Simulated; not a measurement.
# K2Ho2S4, PBE: a self-consistent calculation at fixed positions

Program: an electronic-structure code (development build), plane waves with its own PAW datasets. The cell is strained, with displaced atoms. It was generated, and needn't be a real material.

## Input

Lengths are in Å, energies in eV and positions fractional. Keys for the starting density, mixing and convergence are left out.

```yaml
crystal:
  lattice:
    - [5.788416, 3.344026, 5.9e-05]
    - [-1.992393, 3.453009, 0.005092]
    - [1.924895, 1.122727, 7.091922]
  atoms:
    - { symbol: K, position: [0.982903, 0.95865, 0.993556] }
    - { symbol: K, position: [0.477379, 0.537628, 0.015844] }
    - { symbol: Ho, position: [0.020496, 0.493523, 0.494413] }
    - { symbol: Ho, position: [0.503975, 0.007217, 0.502447] }
    - { symbol: S, position: [0.243228, 0.471165, 0.709031] }
    - { symbol: S, position: [0.759792, 0.063228, 0.690883] }
    - { symbol: S, position: [0.199276, 0.023256, 0.315636] }
    - { symbol: S, position: [0.707718, 0.491809, 0.284957] }
kpoints:
  mp_grid: { grid: [3, 5, 3], shift: [0.5, 0.5, 0.5] }
magnetization:
  spin_polarized: false
scf:
  occupations: { method: fermi_dirac, width: 0.031 }
  lower_state_search: "off"
hamiltonian:
  pseudopotentials: { kind: paw }
  xc: pbe
basis:
  ecutwfc: 420
```

## Result

- Free energy: -29329.5465 eV per cell, -3666.1933 eV per atom (its zero depends on the PAW datasets)
- Energy extrapolated to zero smearing: -29329.4495 eV per cell
- Valence electrons: 84
- k-points at the start of the run: 23
- Spin: not polarised

Electrons near each atom are the smooth valence density's integral over a sphere (radii in Å: K 1.40, Ho 1.40, S 1.32). The spheres may overlap, only waves up to 11 Å⁻¹ are summed, and the values aren't ionic charges.

| Atom | Electrons |
|---|---|
| K 1 | 7.90 |
| K 2 | 7.89 |
| Ho 3 | 19.18 |
| Ho 4 | 19.02 |
| S 5 | 5.44 |
| S 6 | 5.43 |
| S 7 | 5.51 |
| S 8 | 5.39 |

Long-wave Fourier components of the smooth valence density, as the integral over the cell of the density times exp(-iG·r), in electrons:

| h k l | d, Å | Re | Im |
|---|---|---|---|
| 0 0 1 | 7.092 | -28.9 | -0.80 |
| 1 0 0 | 6.378 | 0.70 | -2.08 |
| 1 0 1 | 5.660 | 0.06 | 2.40 |
| 1 0 -1 | 4.162 | -0.49 | 1.38 |
| 0 1 0 | 3.987 | -0.35 | -1.35 |
| 1 0 2 | 3.590 | 1.40 | 1.23 |
| 0 0 2 | 3.546 | 30.3 | -0.11 |
| 0 1 1 | 3.479 | 0.35 | 6.40 |
| 0 1 -1 | 3.471 | -2.16 | 3.53 |
| 1 -1 0 | 3.381 | -16.7 | 3.61 |
| 1 1 0 | 3.380 | -16.0 | 3.59 |
| 2 0 1 | 3.302 | -17.5 | 6.62 |
| 1 1 1 | 3.262 | 27.0 | -1.61 |
| 1 -1 1 | 3.256 | 27.5 | -3.50 |

This state isn't known to be the ground state. Spin polarisation was switched off, and a magnetic state may lie much lower.
